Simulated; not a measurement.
# Fe4Na4O6, PBE +U: a self-consistent calculation at fixed positions

Program: an electronic-structure code (development build), plane waves with its own PAW datasets. The cell is a known structure type with other elements put in, at an estimated volume. It was generated, and needn't be a real material.

## Input

Lengths are in Å, energies in eV and positions fractional. Keys for the starting density, mixing and convergence are left out.

```yaml
crystal:
  lattice:
    - [5.74003243, 0.0, 0.0]
    - [0.0, 5.87021816, 0.0]
    - [-2.68545747, 0.0, 5.14774344]
  atoms:
    - { symbol: Fe, position: [0.335, 0.122, 0.073] }
    - { symbol: Fe, position: [0.665, 0.622, 0.427] }
    - { symbol: Fe, position: [0.665, 0.878, 0.927] }
    - { symbol: Fe, position: [0.335, 0.378, 0.573] }
    - { symbol: Na, position: [0.152, 0.846, 0.411] }
    - { symbol: Na, position: [0.848, 0.346, 0.089] }
    - { symbol: Na, position: [0.848, 0.154, 0.589] }
    - { symbol: Na, position: [0.152, 0.654, 0.911] }
    - { symbol: O, position: [0.372, 0.425, 0.247] }
    - { symbol: O, position: [0.628, 0.925, 0.253] }
    - { symbol: O, position: [0.628, 0.575, 0.753] }
    - { symbol: O, position: [0.372, 0.075, 0.747] }
    - { symbol: O, position: [0.0, 0.0, 0.0] }
    - { symbol: O, position: [0.0, 0.5, 0.5] }
kpoints:
  mp_grid: { grid: [4, 3, 4], shift: [0.0, 0.0, 0.0] }
magnetization:
  spin_polarized: true
scf:
  occupations: { method: fermi_dirac }
hamiltonian:
  pseudopotentials: { kind: paw }
  xc: pbe
  hubbard:
    projectors: all-electron-ortho-atomic
    sites: [{ species: Fe, l: d, u_eff: 4.76 }]
basis:
  ecutwfc: 420
```

## Result

- Free energy: -27266.6711 eV per cell, -1947.6194 eV per atom (its zero depends on the PAW datasets)
- Energy extrapolated to zero smearing: -27266.6704 eV per cell
- Valence electrons: 136
- k-points at the start of the run: 26 (the crystal's symmetry wasn't imposed)
- Spin: collinear
- Total spin moment of the cell: about 0.0 μB

Electrons near each atom are the smooth valence density's integral over a sphere (radii in Å: Fe 1.40, Na 1.40, O 0.95). The spheres may overlap, only waves up to 11 Å⁻¹ are summed, and the values aren't ionic charges. The spin moments are the program's own, from other spheres that don't overlap.

| Atom | Electrons | Spin moment, μB |
|---|---|---|
| Fe 1 | 16.01 | -3.15 |
| Fe 2 | 16.01 | 3.15 |
| Fe 3 | 16.01 | 3.15 |
| Fe 4 | 16.01 | -3.15 |
| Na 5 | 8.49 | 0.00 |
| Na 6 | 8.49 | 0.00 |
| Na 7 | 8.49 | 0.00 |
| Na 8 | 8.49 | 0.00 |
| O 9 | 5.74 | -0.03 |
| O 10 | 5.74 | 0.03 |
| O 11 | 5.74 | 0.03 |
| O 12 | 5.74 | -0.03 |
| O 13 | 5.75 | 0.00 |
| O 14 | 5.75 | 0.00 |

Long-wave Fourier components of the smooth valence density, as its integral over the cell times exp(-iG·r), in electrons:

| h k l | d, Å | Re | Im |
|---|---|---|---|
| 1 0 0 | 5.089 | -14.4 | 0.00 |
| 0 1 1 | 3.870 | 28.8 | 0.00 |
| 0 1 -1 | 3.870 | 28.8 | 0.00 |
| 1 1 0 | 3.845 | -17.6 | 0.00 |
| 1 -1 0 | 3.845 | 17.6 | 0.00 |
| 1 1 -1 | 3.778 | -6.17 | 0.00 |
| 1 -1 -1 | 3.778 | -6.17 | 0.00 |
| 0 2 0 | 2.935 | 12.0 | 0.00 |
| 1 0 -2 | 2.900 | 25.8 | 0.00 |
| 1 1 1 | 2.666 | -19.5 | 0.00 |
| 1 -1 1 | 2.666 | -19.5 | 0.00 |
| 1 1 -2 | 2.600 | -3.54 | 0.00 |
| 1 -1 -2 | 2.600 | 3.54 | 0.00 |
| 2 1 -1 | 2.577 | 9.17 | 0.00 |

This state isn't known to be the ground state.
